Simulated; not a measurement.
# SbRuTb, revPBE: a self-consistent calculation at fixed positions

Program: an electronic-structure code (development build), plane waves with its own PAW datasets. The cell is a known structure type with other elements put in, then strained and with its atoms displaced. It was generated, and needn't be a real material.

## Input

Lengths are in Å, energies in eV and positions fractional. Keys for the starting density, mixing and convergence are left out.

```yaml
crystal:
  lattice:
    - [0.001731, 3.181904, 3.186481]
    - [3.185922, 0.002218, 3.185994]
    - [3.187711, 3.183206, 0.00043]
  atoms:
    - { symbol: Sb, position: [0.021299, 0.930939, 0.008975] }
    - { symbol: Ru, position: [0.153961, 0.224366, 0.368874] }
    - { symbol: Tb, position: [0.434926, 0.512261, 0.526189] }
kpoints:
  mp_grid: { grid: [5, 5, 5], shift: [0.0, 0.0, 0.0] }
magnetization:
  spin_polarized: false
scf:
  occupations: { method: tetrahedron }
  lower_state_search: "off"
hamiltonian:
  pseudopotentials: { kind: paw }
  xc: revpbe
basis:
  ecutwfc: 420
```

## Result

- Free energy: -22320.8673 eV per cell, -7440.2891 eV per atom (its zero depends on the PAW datasets)
- Valence electrons: 50
- k-points at the start of the run: 63
- Spin: not polarised

Electrons near each atom are the smooth valence density's integral over a sphere (radii in Å: Sb 1.40, Ru 1.40, Tb 1.40). The spheres may overlap, only waves up to 11 Å⁻¹ are summed, and the values aren't ionic charges.

| Atom | Electrons |
|---|---|
| Sb 1 | 13.45 |
| Ru 2 | 15.53 |
| Tb 3 | 17.20 |

Long-wave Fourier components of the smooth valence density, as its integral over the cell times exp(-iG·r), in electrons:

| h k l | d, Å | Re | Im |
|---|---|---|---|
| 1 1 1 | 3.679 | -3.36 | 11.7 |
| 0 0 1 | 3.678 | -10.7 | -6.71 |
| 1 0 0 | 3.676 | 4.46 | -16.1 |
| 0 1 0 | 3.675 | -2.14 | -5.87 |
| 1 1 0 | 3.186 | 13.0 | -0.39 |
| 0 1 1 | 3.186 | 11.9 | 6.21 |
| 1 0 1 | 3.181 | 10.8 | 2.68 |
| 1 0 -1 | 2.253 | 15.7 | 11.1 |
| 1 2 1 | 2.253 | 20.9 | 6.22 |
| 1 1 2 | 2.252 | 20.6 | -3.40 |
| 2 1 1 | 2.252 | 19.8 | 9.61 |
| 0 1 -1 | 2.251 | 19.0 | 9.42 |
| 1 -1 0 | 2.250 | 19.7 | 3.51 |
| 1 2 2 | 1.922 | -5.67 | -0.71 |

This state isn't known to be the ground state.
